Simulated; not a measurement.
# Sr2MoFeO6, PBE: a self-consistent calculation at fixed positions

Program: an electronic-structure code (development build), plane waves with its own PAW datasets. The cell is strained, with displaced atoms. It was generated, and needn't be a real material.

## Input

Lengths are in Å, energies in eV and positions fractional. Keys for the starting density, mixing and convergence are left out.

```yaml
crystal:
  lattice:
    - [-0.00042, 5.753829, 0.031707]
    - [5.68434, -0.00042, 0.080595]
    - [2.78478, 2.854209, -4.003808]
  atoms:
    - { symbol: Sr, position: [0.729845, 0.242728, 0.534389] }
    - { symbol: Sr, position: [0.23948, 0.744504, 0.505615] }
    - { symbol: Mo, position: [0.507009, 0.502383, 0.000143] }
    - { symbol: Fe, position: [0.989169, 0.990146, 0.992833] }
    - { symbol: O, position: [0.214045, 0.224169, 0.547375] }
    - { symbol: O, position: [0.755724, 0.727461, 0.496253] }
    - { symbol: O, position: [0.23845, 0.274681, 0.993756] }
    - { symbol: O, position: [0.264959, 0.743365, 0.006177] }
    - { symbol: O, position: [0.740027, 0.747547, 0.024507] }
    - { symbol: O, position: [0.749617, 0.237524, 0.030955] }
kpoints:
  mp_grid: { grid: [4, 4, 5], shift: [0.5, 0.0, 0.0] }
magnetization:
  spin_polarized: false
scf:
  occupations: { method: fermi_dirac }
  lower_state_search: "off"
hamiltonian:
  pseudopotentials: { kind: paw }
  xc: pbe
basis:
  ecutwfc: 420
```

## Result

- Free energy: -19935.7652 eV per cell, -1993.5765 eV per atom (its zero depends on the PAW datasets)
- Energy extrapolated to zero smearing: -19935.7110 eV per cell
- Valence electrons: 86
- k-points at the start of the run: 40
- Spin: not polarised

Electrons near each atom are the smooth valence density's integral over a sphere (radii in Å: Sr 1.40, Mo 1.40, Fe 1.40, O 0.95). The spheres may overlap, only waves up to 11 Å⁻¹ are summed, and the values aren't ionic charges.

| Atom | Electrons |
|---|---|
| Sr 1 | 7.98 |
| Sr 2 | 7.98 |
| Mo 3 | 12.88 |
| Fe 4 | 16.42 |
| O 5 | 5.66 |
| O 6 | 5.63 |
| O 7 | 5.61 |
| O 8 | 5.66 |
| O 9 | 5.68 |
| O 10 | 5.63 |

Long-wave Fourier components of the smooth valence density, as the integral over the cell of the density times exp(-iG·r), in electrons:

| h k l | d, Å | Re | Im |
|---|---|---|---|
| 1 0 0 | 4.719 | 3.63 | 1.47 |
| 0 1 0 | 4.718 | 2.55 | 1.04 |
| 1 0 1 | 4.670 | 3.97 | 1.94 |
| 0 1 1 | 4.595 | 5.33 | 1.52 |
| 0 0 1 | 4.059 | 20.7 | 1.75 |
| 1 -1 0 | 4.044 | 20.4 | 1.03 |
| 1 1 1 | 4.042 | 20.2 | 2.25 |
| 1 1 0 | 2.905 | 18.6 | 0.22 |
| 1 -1 1 | 2.882 | 18.5 | 4.10 |
| 2 0 1 | 2.877 | 18.2 | 3.56 |
| 1 -1 -1 | 2.847 | 18.1 | 1.83 |
| 0 2 1 | 2.841 | 17.8 | 4.35 |
| 1 1 2 | 2.825 | 17.5 | 0.37 |
| 0 1 -1 | 2.470 | 1.41 | -0.02 |

This state isn't known to be the ground state. Spin polarisation was switched off, and a magnetic state may lie much lower.
